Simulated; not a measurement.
# ReCeSr2O6, PBE +U: a self-consistent calculation at fixed positions

Program: an electronic-structure code (development build), plane waves with its own PAW datasets. The cell is a known structure type with other elements put in, at an estimated volume. It was generated, and needn't be a real material.

## Input

Lengths are in Å, energies in eV and positions fractional. Keys for the starting density, mixing and convergence are left out.

```yaml
crystal:
  lattice:
    - [0.0, 4.142202, 4.142202]
    - [4.142202, 0.0, 4.142202]
    - [4.142202, 4.142202, 0.0]
  atoms:
    - { symbol: Re, position: [0.0, 0.0, 0.0], spin: 2.0 }
    - { symbol: Ce, position: [0.5, 0.5, 0.5], spin: 1.0 }
    - { symbol: Sr, position: [0.25, 0.25, 0.25] }
    - { symbol: Sr, position: [0.75, 0.75, 0.75] }
    - { symbol: O, position: [0.75, 0.25, 0.25] }
    - { symbol: O, position: [0.25, 0.75, 0.25] }
    - { symbol: O, position: [0.25, 0.75, 0.75] }
    - { symbol: O, position: [0.75, 0.25, 0.75] }
    - { symbol: O, position: [0.25, 0.25, 0.75] }
    - { symbol: O, position: [0.75, 0.75, 0.25] }
kpoints:
  mp_grid: { grid: [4, 4, 4], shift: [0.0, 0.0, 0.0] }
magnetization:
  spin_polarized: true
scf:
  occupations: { method: cold, width: 0.0105 }
hamiltonian:
  pseudopotentials: { kind: paw }
  xc: pbe
  hubbard:
    sites: [{ species: Ce, l: f, u_eff: 5.47 }]
    projectors: all-electron-ortho-atomic
basis:
  ecutwfc: 420
```

## Result

- Free energy: -27943.3356 eV per cell, -2794.3336 eV per atom (its zero depends on the PAW datasets)
- Energy extrapolated to zero smearing: -27943.3356 eV per cell
- Valence electrons: 83
- k-points at the start of the run: 8
- Spin: collinear
- Total spin moment of the cell: about 3.0 μB

Electrons near each atom are the smooth valence density's integral over a sphere (radii in Å: Re 1.40, Ce 1.40, Sr 1.40, O 0.95). The spheres may overlap, only waves up to 11 Å⁻¹ are summed, and the values aren't ionic charges. The spin moments are the program's own, from other spheres that don't overlap.

| Atom | Electrons | Spin moment, μB |
|---|---|---|
| Re 1 | 13.81 | 1.44 |
| Ce 2 | 10.22 | 0.06 |
| Sr 3 | 7.96 | 0.01 |
| Sr 4 | 7.96 | 0.01 |
| O 5 | 5.74 | 0.06 |
| O 6 | 5.74 | 0.06 |
| O 7 | 5.74 | 0.06 |
| O 8 | 5.74 | 0.06 |
| O 9 | 5.74 | 0.06 |
| O 10 | 5.74 | 0.06 |

Eigenvalues of the Hubbard occupation matrices (spin up; spin down):

- Ce 2 4f: 0.00 0.05 0.05 0.05 0.10 0.10 0.10; 0.00 0.03 0.03 0.03 0.09 0.09 0.09

Long-wave Fourier components of the smooth valence density, as its integral over the cell times exp(-iG·r), in electrons:

| h k l | d, Å | Re | Im |
|---|---|---|---|
| 0 0 1 | 4.783 | 3.48 | 0.00 |
| 0 1 0 | 4.783 | 3.48 | 0.00 |
| 1 0 0 | 4.783 | 3.48 | 0.00 |
| 1 1 1 | 4.783 | 3.48 | 0.00 |
| 0 1 1 | 4.142 | 15.5 | 0.00 |
| 1 0 1 | 4.142 | 15.5 | 0.00 |
| 1 1 0 | 4.142 | 15.5 | 0.00 |
| 0 1 -1 | 2.929 | 12.3 | 0.00 |
| 1 0 -1 | 2.929 | 12.3 | 0.00 |
| 1 1 2 | 2.929 | 12.3 | 0.00 |
| 1 2 1 | 2.929 | 12.3 | 0.00 |
| 1 -1 0 | 2.929 | 12.3 | 0.00 |
| 2 1 1 | 2.929 | 12.3 | 0.00 |
| 0 1 2 | 2.498 | 3.46 | 0.00 |

This state isn't known to be the ground state. An open f shell has many self-consistent states, and a run often ends in a higher one.
